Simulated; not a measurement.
# RhPb, PBE: a self-consistent calculation at fixed positions

Program: an electronic-structure code (development build), plane waves with its own PAW datasets. The cell is a known structure type with other elements put in, then strained and with its atoms displaced. It was generated, and needn't be a real material.

## Input

Lengths are in Å, energies in eV and positions fractional. Keys for the starting density, mixing and convergence are left out.

```yaml
crystal:
  lattice:
    - [3.243106, 0.006278, 0.00753]
    - [0.006278, 3.303542, 0.038484]
    - [0.009847, 0.050328, 4.327625]
  atoms:
    - { symbol: Rh, position: [0.843916, 0.048593, 0.987295] }
    - { symbol: Pb, position: [0.51057, 0.321013, 0.496936] }
kpoints:
  mp_grid: { grid: [6, 5, 4], shift: [0.0, 0.0, 0.0] }
magnetization:
  spin_polarized: false
scf:
  occupations: { method: fermi_dirac }
  lower_state_search: "off"
hamiltonian:
  pseudopotentials: { kind: paw }
  xc: pbe
basis:
  ecutwfc: 420
```

## Result

- Free energy: -18308.2454 eV per cell, -9154.1227 eV per atom (its zero depends on the PAW datasets)
- Energy extrapolated to zero smearing: -18308.2201 eV per cell
- Valence electrons: 31
- k-points at the start of the run: 62
- Spin: not polarised

Electrons near each atom are the smooth valence density's integral over a sphere (radii in Å: Rh 1.40, Pb 1.40). The spheres may overlap, only waves up to 11 Å⁻¹ are summed, and the values aren't ionic charges.

| Atom | Electrons |
|---|---|
| Rh 1 | 16.09 |
| Pb 2 | 12.12 |

Long-wave Fourier components of the smooth valence density, as its integral over the cell times exp(-iG·r), in electrons:

| h k l | d, Å | Re | Im |
|---|---|---|---|
| 0 0 1 | 4.327 | 3.48 | 0.89 |
| 0 1 0 | 3.303 | 7.45 | -10.9 |
| 1 0 0 | 3.243 | -1.74 | 10.0 |
| 0 1 1 | 2.655 | 12.0 | 3.76 |
| 1 0 1 | 2.601 | 10.9 | 7.87 |
| 0 1 -1 | 2.596 | 11.5 | 2.10 |
| 1 0 -1 | 2.589 | 12.0 | 6.76 |
| 1 1 0 | 2.318 | 9.11 | 9.91 |
| 1 -1 0 | 2.310 | 4.24 | 2.92 |
| 0 0 2 | 2.163 | 12.2 | 1.38 |
| 1 1 1 | 2.060 | 2.99 | 0.86 |
| 1 -1 -1 | 2.049 | 0.88 | 10.7 |
| 1 1 -1 | 2.027 | 3.47 | 0.07 |
| 1 -1 1 | 2.027 | -0.34 | 10.8 |

This state isn't known to be the ground state.
